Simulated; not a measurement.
# Au5ZnSe, PBE: a self-consistent calculation at fixed positions

Program: an electronic-structure code (development build), plane waves with its own PAW datasets. The cell is a known structure type with other elements put in, then strained and with its atoms displaced. It was generated, and needn't be a real material.

## Input

Lengths are in Å, energies in eV and positions fractional. Keys for the starting density, mixing and convergence are left out.

```yaml
crystal:
  lattice:
    - [4.254282, -0.012318, 0.012699]
    - [-0.012318, 4.17022, -0.07419]
    - [0.022304, -0.130303, 7.297256]
  atoms:
    - { symbol: Au, position: [0.513386, 0.01138, 0.73287] }
    - { symbol: Au, position: [0.013295, 0.493558, 0.672307] }
    - { symbol: Au, position: [0.480061, 0.993736, 0.309809] }
    - { symbol: Au, position: [0.996588, 0.485904, 0.244748] }
    - { symbol: Au, position: [0.009324, 0.040116, 0.978376] }
    - { symbol: Zn, position: [0.520245, 0.4653, 0.002776] }
    - { symbol: Se, position: [0.99596, 0.005467, 0.511933] }
kpoints:
  mp_grid: { grid: [4, 4, 3], shift: [0.5, 0.0, 0.5] }
magnetization:
  spin_polarized: false
scf:
  occupations: { method: fermi_dirac }
  lower_state_search: "off"
hamiltonian:
  pseudopotentials: { kind: paw }
  xc: pbe
basis:
  ecutwfc: 420
```

## Result

- Free energy: -74533.0332 eV per cell, -10647.5762 eV per atom (its zero depends on the PAW datasets)
- Energy extrapolated to zero smearing: -74532.9876 eV per cell
- Valence electrons: 123
- k-points at the start of the run: 24
- Spin: not polarised

Electrons near each atom are the smooth valence density's integral over a sphere (radii in Å: Au 1.40, Zn 1.40, Se 1.40). The spheres may overlap, only waves up to 11 Å⁻¹ are summed, and the values aren't ionic charges.

| Atom | Electrons |
|---|---|
| Au 1 | 17.92 |
| Au 2 | 18.02 |
| Au 3 | 17.84 |
| Au 4 | 17.84 |
| Au 5 | 17.84 |
| Zn 6 | 11.11 |
| Se 7 | 15.47 |

Long-wave Fourier components of the smooth valence density, as its integral over the cell times exp(-iG·r), in electrons:

| h k l | d, Å | Re | Im |
|---|---|---|---|
| 0 0 1 | 7.294 | -2.19 | 2.33 |
| 1 0 0 | 4.254 | 17.9 | -0.80 |
| 0 1 0 | 4.168 | 17.4 | -8.56 |
| 1 0 1 | 3.684 | -8.55 | 1.48 |
| 0 1 -1 | 3.676 | -9.74 | -10.1 |
| 1 0 -1 | 3.665 | -5.90 | 0.77 |
| 0 0 2 | 3.647 | -10.0 | -4.24 |
| 0 1 1 | 3.565 | -7.26 | 0.35 |
| 1 -1 0 | 2.986 | -16.4 | 1.42 |
| 1 1 0 | 2.969 | -15.9 | -3.78 |
| 0 1 -2 | 2.794 | 11.2 | -19.7 |
| 1 -1 1 | 2.792 | 15.9 | 1.13 |
| 1 0 2 | 2.777 | 14.9 | -12.1 |
| 1 1 -1 | 2.770 | 22.2 | -4.78 |

This state isn't known to be the ground state.
